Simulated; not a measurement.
# NiMn3N, r2SCAN: a self-consistent calculation at fixed positions

Program: an electronic-structure code (development build), plane waves with its own PAW datasets. The cell matches entry 1009044 of the Crystallography Open Database, at 1.021 times its volume per atom.

## Input

Lengths are in Å, energies in eV and positions fractional. Keys for the starting density, mixing and convergence are left out.

```yaml
crystal:
  lattice:
    - [3.91265024, 0.0, 0.0]
    - [0.0, 3.91265024, 0.0]
    - [0.0, 0.0, 3.91265024]
  atoms:
    - { symbol: Ni, position: [0.0, 0.0, 0.0] }
    - { symbol: Mn, position: [0.0, 0.5, 0.5] }
    - { symbol: Mn, position: [0.5, 0.0, 0.5] }
    - { symbol: Mn, position: [0.5, 0.5, 0.0] }
    - { symbol: "N", position: [0.5, 0.5, 0.5] }
kpoints:
  mp_grid: { grid: [5, 5, 5], shift: [0.0, 0.0, 0.0] }
magnetization:
  spin_polarized: false
scf:
  occupations: { method: fermi_dirac }
  lower_state_search: "off"
hamiltonian:
  pseudopotentials: { kind: paw }
  xc: r2scan
basis:
  ecutwfc: 500
```

## Result

- Free energy: -17939.7867 eV per cell, -3587.9573 eV per atom (its zero depends on the PAW datasets)
- Energy extrapolated to zero smearing: -17939.6410 eV per cell
- Valence electrons: 68
- k-points at the start of the run: 10
- Spin: not polarised

Electrons near each atom are the smooth valence density's integral over a sphere (radii in Å: Ni 1.38, Mn 1.40, N 1.02). The spheres may overlap, only waves up to 11 Å⁻¹ are summed, and the values aren't ionic charges.

| Atom | Electrons |
|---|---|
| Ni 1 | 17.45 |
| Mn 2 | 14.82 |
| Mn 3 | 14.82 |
| Mn 4 | 14.82 |
| N 5 | 5.16 |

Long-wave Fourier components of the smooth valence density, as its integral over the cell times exp(-iG·r), in electrons:

| h k l | d, Å | Re | Im |
|---|---|---|---|
| 0 0 1 | 3.913 | -0.62 | 0.00 |
| 0 1 0 | 3.913 | -0.62 | 0.00 |
| 1 0 0 | 3.913 | -0.62 | 0.00 |
| 0 1 1 | 2.767 | 6.28 | 0.00 |
| 0 1 -1 | 2.767 | 6.28 | 0.00 |
| 1 0 1 | 2.767 | 6.28 | 0.00 |
| 1 0 -1 | 2.767 | 6.28 | 0.00 |
| 1 1 0 | 2.767 | 6.28 | 0.00 |
| 1 -1 0 | 2.767 | 6.28 | 0.00 |
| 1 1 1 | 2.259 | 34.0 | 0.00 |
| 1 1 -1 | 2.259 | 34.0 | 0.00 |
| 1 -1 1 | 2.259 | 34.0 | 0.00 |
| 1 -1 -1 | 2.259 | 34.0 | 0.00 |
| 0 0 2 | 1.956 | 34.2 | 0.00 |

This state isn't known to be the ground state.
